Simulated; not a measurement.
# AuCrSe2, r2SCAN with spin-orbit coupling: a self-consistent calculation at fixed positions

Program: an electronic-structure code (development build), plane waves with its own PAW datasets. The cell is a known structure type with other elements put in, then strained and with its atoms displaced. It was generated, and needn't be a real material.

## Input

Lengths are in Å, energies in eV and positions fractional. Keys for the starting density, mixing and convergence are left out.

```yaml
crystal:
  lattice:
    - [1.695918, 3.124517, -0.014276]
    - [-1.938611, 3.264636, 0.025223]
    - [-1.938863, 1.1479, 7.547898]
  atoms:
    - { symbol: Au, position: [0.82072, 0.342527, 0.492299] }
    - { symbol: Cr, position: [0.316154, 0.370476, 0.975592], spin: 3, spin_axis: [-0.24614, 0.14573, 0.95822] }
    - { symbol: Se, position: [0.881127, 0.15128, 0.814152] }
    - { symbol: Se, position: [0.69847, 0.590393, 0.175436] }
kpoints:
  mp_grid: { grid: [6, 6, 3], shift: [0.5, 0.5, 0.0] }
magnetization:
  noncollinear: true
  spin_orbit: true
scf:
  occupations: { method: fermi_dirac, width: 0.147 }
hamiltonian:
  pseudopotentials: { kind: paw_fr }
  xc: r2scan
basis:
  ecutwfc: 500
```

## Result

- Free energy: -27471.7382 eV per cell, -6867.9346 eV per atom (its zero depends on the PAW datasets)
- Energy extrapolated to zero smearing: -27471.7261 eV per cell
- Valence electrons: 65
- k-points at the start of the run: 108
- Spin: spinor wavefunctions
- Total spin moment of the cell: about (-0.7, 0.4, 2.9) μB

Electrons near each atom are the smooth valence density's integral over a sphere (radii in Å: Au 1.40, Cr 1.40, Se 1.40). The spheres may overlap, only waves up to 11 Å⁻¹ are summed, and the values aren't ionic charges. The spin moments are the program's own, under a smooth weight round each atom that overlaps its neighbours', so an atom can show some of a neighbour's spin and they needn't add up to the total.

| Atom | Electrons | Spin moment (x, y, z), μB |
|---|---|---|
| Au 1 | 17.84 | 0.00, 0.00, -0.01 |
| Cr 2 | 13.40 | -0.68, 0.40, 2.63 |
| Se 3 | 15.38 | 0.00, 0.00, 0.01 |
| Se 4 | 15.23 | 0.01, -0.01, -0.03 |

Long-wave Fourier components of the smooth valence density, as its integral over the cell times exp(-iG·r), in electrons:

| h k l | d, Å | Re | Im |
|---|---|---|---|
| 0 0 1 | 7.525 | 7.88 | 1.51 |
| 0 0 2 | 3.763 | 8.04 | 3.48 |
| 0 1 1 | 3.236 | 13.0 | 16.4 |
| 1 1 0 | 3.155 | 10.9 | -14.7 |
| 0 1 0 | 3.116 | -16.1 | -20.1 |
| 1 1 1 | 3.069 | -16.1 | 24.6 |
| 1 0 0 | 3.019 | 5.79 | 19.8 |
| 1 0 -1 | 2.960 | -11.3 | -20.8 |
| 0 1 2 | 2.849 | 2.64 | -3.84 |
| 1 1 -1 | 2.773 | 2.55 | 1.27 |
| 1 0 1 | 2.667 | -2.61 | -1.36 |
| 0 1 -1 | 2.618 | -14.3 | -10.4 |
| 1 1 2 | 2.607 | -10.9 | 14.2 |
| 1 0 -2 | 2.549 | -6.11 | -15.3 |

This state isn't known to be the ground state.
